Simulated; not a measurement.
# Cl2B2N2H10Se4Nb8, r2SCAN: a self-consistent calculation at fixed positions

Program: an electronic-structure code (development build), plane waves with its own PAW datasets. The cell is a stack of two films. It was generated, and needn't be a real material.

## Input

Lengths are in Å, energies in eV and positions fractional. Keys for the starting density, mixing and convergence are left out.

```yaml
crystal:
  lattice:
    - [9.406949, -0.036102, -0.022928]
    - [0.116197, 3.981767, -0.014017]
    - [-0.027934, -0.039573, 11.137981]
  atoms:
    - { symbol: Cl, position: [0.628507, 0.272402, 0.031682] }
    - { symbol: Cl, position: [0.945012, 0.512896, 0.340978] }
    - { symbol: B, position: [0.308157, 0.015315, 0.2807] }
    - { symbol: B, position: [0.754055, 0.705932, 0.348871] }
    - { symbol: "N", position: [0.418671, 0.790046, 0.19877] }
    - { symbol: "N", position: [0.981806, 0.02366, 0.085646] }
    - { symbol: H, position: [0.281178, 0.191889, 0.204863] }
    - { symbol: H, position: [0.675315, 0.506574, 0.374295] }
    - { symbol: H, position: [0.223225, 0.878678, 0.303328] }
    - { symbol: H, position: [0.743586, 0.853862, 0.254803] }
    - { symbol: H, position: [0.373067, 0.689866, 0.115009] }
    - { symbol: H, position: [0.88178, 0.123234, 0.084777] }
    - { symbol: H, position: [0.455639, 0.605982, 0.26187] }
    - { symbol: H, position: [0.061236, 0.177627, 0.073799] }
    - { symbol: H, position: [0.506996, 0.871625, 0.170951] }
    - { symbol: H, position: [0.006685, 0.884214, 0.170904] }
    - { symbol: Se, position: [0.108527, 0.259462, 0.583923] }
    - { symbol: Se, position: [0.836105, 0.762951, 0.811873] }
    - { symbol: Nb, position: [0.555486, 0.272205, 0.526644] }
    - { symbol: Nb, position: [0.373208, 0.774228, 0.875557] }
    - { symbol: Nb, position: [0.632814, 0.257523, 0.865386] }
    - { symbol: Nb, position: [0.307508, 0.755753, 0.528201] }
    - { symbol: Nb, position: [0.342158, 0.280992, 0.710087] }
    - { symbol: Nb, position: [0.59353, 0.776918, 0.688046] }
    - { symbol: Nb, position: [0.844626, 0.262008, 0.660995] }
    - { symbol: Nb, position: [0.093051, 0.776316, 0.736378] }
    - { symbol: Se, position: [0.157894, 0.282452, 0.86857] }
    - { symbol: Se, position: [0.77886, 0.761472, 0.514238] }
kpoints:
  mp_grid: { grid: [2, 5, 2], shift: [0.0, 0.0, 0.0] }
magnetization:
  spin_polarized: false
scf:
  occupations: { method: fermi_dirac }
  lower_state_search: "off"
hamiltonian:
  pseudopotentials: { kind: paw }
  xc: r2scan
basis:
  ecutwfc: 500
```

## Result

- Free energy: -61829.9315 eV per cell, -2208.2118 eV per atom (its zero depends on the PAW datasets)
- Energy extrapolated to zero smearing: -61829.7620 eV per cell
- Valence electrons: 208
- k-points at the start of the run: 12
- Spin: not polarised

Electrons near each atom are the smooth valence density's integral over a sphere (radii in Å: Cl 1.28, B 1.15, N 1.02, H 0.66, Se 1.40, Nb 1.40). The spheres may overlap, only waves up to 11 Å⁻¹ are summed, and the values aren't ionic charges.

| Atom | Electrons |
|---|---|
| Cl 1 | 6.90 |
| Cl 2 | 6.31 |
| B 3 | 3.54 |
| B 4 | 3.55 |
| N 5 | 5.52 |
| N 6 | 5.40 |
| H 7 | 0.86 |
| H 8 | 0.88 |
| H 9 | 0.95 |
| H 10 | 0.77 |
| H 11 | 0.82 |
| H 12 | 0.97 |
| H 13 | 0.86 |
| H 14 | 1.02 |
| H 15 | 1.09 |
| H 16 | 0.78 |
| Se 17 | 15.37 |
| Se 18 | 15.36 |
| Nb 19 | 11.30 |
| Nb 20 | 11.30 |
| Nb 21 | 12.11 |
| Nb 22 | 11.12 |
| Nb 23 | 11.66 |
| Nb 24 | 11.62 |
| Nb 25 | 11.47 |
| Nb 26 | 11.54 |
| Se 27 | 15.38 |
| Se 28 | 15.58 |

Long-wave Fourier components of the smooth valence density, as its integral over the cell times exp(-iG·r), in electrons:

| h k l | d, Å | Re | Im |
|---|---|---|---|
| 0 0 1 | 11.138 | -26.2 | 76.2 |
| 1 0 0 | 9.404 | -0.09 | 3.31 |
| 1 0 -1 | 7.202 | -5.44 | -10.9 |
| 1 0 1 | 7.168 | 0.29 | -2.89 |
| 0 0 2 | 5.569 | -8.49 | -3.69 |
| 1 0 -2 | 4.802 | -5.92 | 8.21 |
| 1 0 2 | 4.782 | -8.25 | 5.88 |
| 2 0 0 | 4.702 | -15.6 | -3.58 |
| 2 0 -1 | 4.339 | -3.70 | 9.81 |
| 2 0 1 | 4.324 | 21.8 | -17.0 |
| 0 1 0 | 3.982 | 1.93 | 1.88 |
| 0 1 -1 | 3.758 | -0.69 | -5.63 |
| 0 1 1 | 3.741 | 14.3 | -9.37 |
| 0 0 3 | 3.713 | -29.1 | 17.0 |

This state isn't known to be the ground state.
